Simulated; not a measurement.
# Br8Zr2, r2SCAN: a self-consistent calculation at fixed positions

Program: an electronic-structure code (development build), plane waves with its own PAW datasets. The cell is a known structure type with other elements put in, at an estimated volume. It was generated, and needn't be a real material.

## Input

Lengths are in Å, energies in eV and positions fractional. Keys for the starting density, mixing and convergence are left out.

```yaml
crystal:
  lattice:
    - [6.736706, 0.0, 0.0]
    - [0.0, 7.844486, 0.0]
    - [-2.189826, 0.0, 6.253158]
  atoms:
    - { symbol: Br, position: [0.2263, 0.1076, 0.9978] }
    - { symbol: Br, position: [0.7737, 0.1076, 0.5022] }
    - { symbol: Br, position: [0.7737, 0.8924, 0.0022] }
    - { symbol: Br, position: [0.2263, 0.8924, 0.4978] }
    - { symbol: Zr, position: [0.0, 0.1641, 0.25] }
    - { symbol: Zr, position: [0.0, 0.8359, 0.75] }
    - { symbol: Br, position: [0.7448, 0.3629, 0.0205] }
    - { symbol: Br, position: [0.2552, 0.3629, 0.4795] }
    - { symbol: Br, position: [0.2552, 0.6371, 0.9795] }
    - { symbol: Br, position: [0.7448, 0.6371, 0.5205] }
kpoints:
  mp_grid: { grid: [3, 3, 3], shift: [0.5, 0.0, 0.0] }
magnetization:
  spin_polarized: false
scf:
  occupations: { method: fermi_dirac }
  lower_state_search: "off"
hamiltonian:
  pseudopotentials: { kind: paw }
  xc: r2scan
basis:
  ecutwfc: 500
```

## Result

- Free energy: -30748.9513 eV per cell, -3074.8951 eV per atom (its zero depends on the PAW datasets)
- Energy extrapolated to zero smearing: -30748.9513 eV per cell
- Valence electrons: 80
- k-points at the start of the run: 10
- Spin: not polarised

Electrons near each atom are the smooth valence density's integral over a sphere (radii in Å: Br 1.40, Zr 1.40). The spheres may overlap, only waves up to 11 Å⁻¹ are summed, and the values aren't ionic charges.

| Atom | Electrons |
|---|---|
| Br 1 | 6.15 |
| Br 2 | 6.15 |
| Br 3 | 6.15 |
| Br 4 | 6.15 |
| Zr 5 | 9.95 |
| Zr 6 | 9.95 |
| Br 7 | 6.14 |
| Br 8 | 6.14 |
| Br 9 | 6.14 |
| Br 10 | 6.14 |

Long-wave Fourier components of the smooth valence density, as the integral over the cell of the density times exp(-iG·r), in electrons:

| h k l | d, Å | Re | Im |
|---|---|---|---|
| 0 1 0 | 7.845 | 13.8 | 0.00 |
| 1 0 0 | 6.358 | 22.2 | 0.00 |
| 1 1 0 | 4.939 | 11.5 | 0.00 |
| 1 -1 0 | 4.939 | 11.5 | 0.00 |
| 0 1 1 | 4.890 | -16.5 | 0.00 |
| 0 1 -1 | 4.890 | 16.5 | 0.00 |
| 1 1 -1 | 4.475 | 16.5 | 0.00 |
| 1 -1 -1 | 4.475 | -16.5 | 0.00 |
| 0 2 0 | 3.922 | -6.13 | 0.00 |
| 1 1 1 | 3.467 | -9.33 | 0.00 |
| 1 -1 1 | 3.467 | 9.33 | 0.00 |
| 1 2 0 | 3.338 | -5.59 | 0.00 |
| 1 -2 0 | 3.338 | -5.59 | 0.00 |
| 0 2 1 | 3.323 | -9.35 | 0.00 |

This state isn't known to be the ground state.
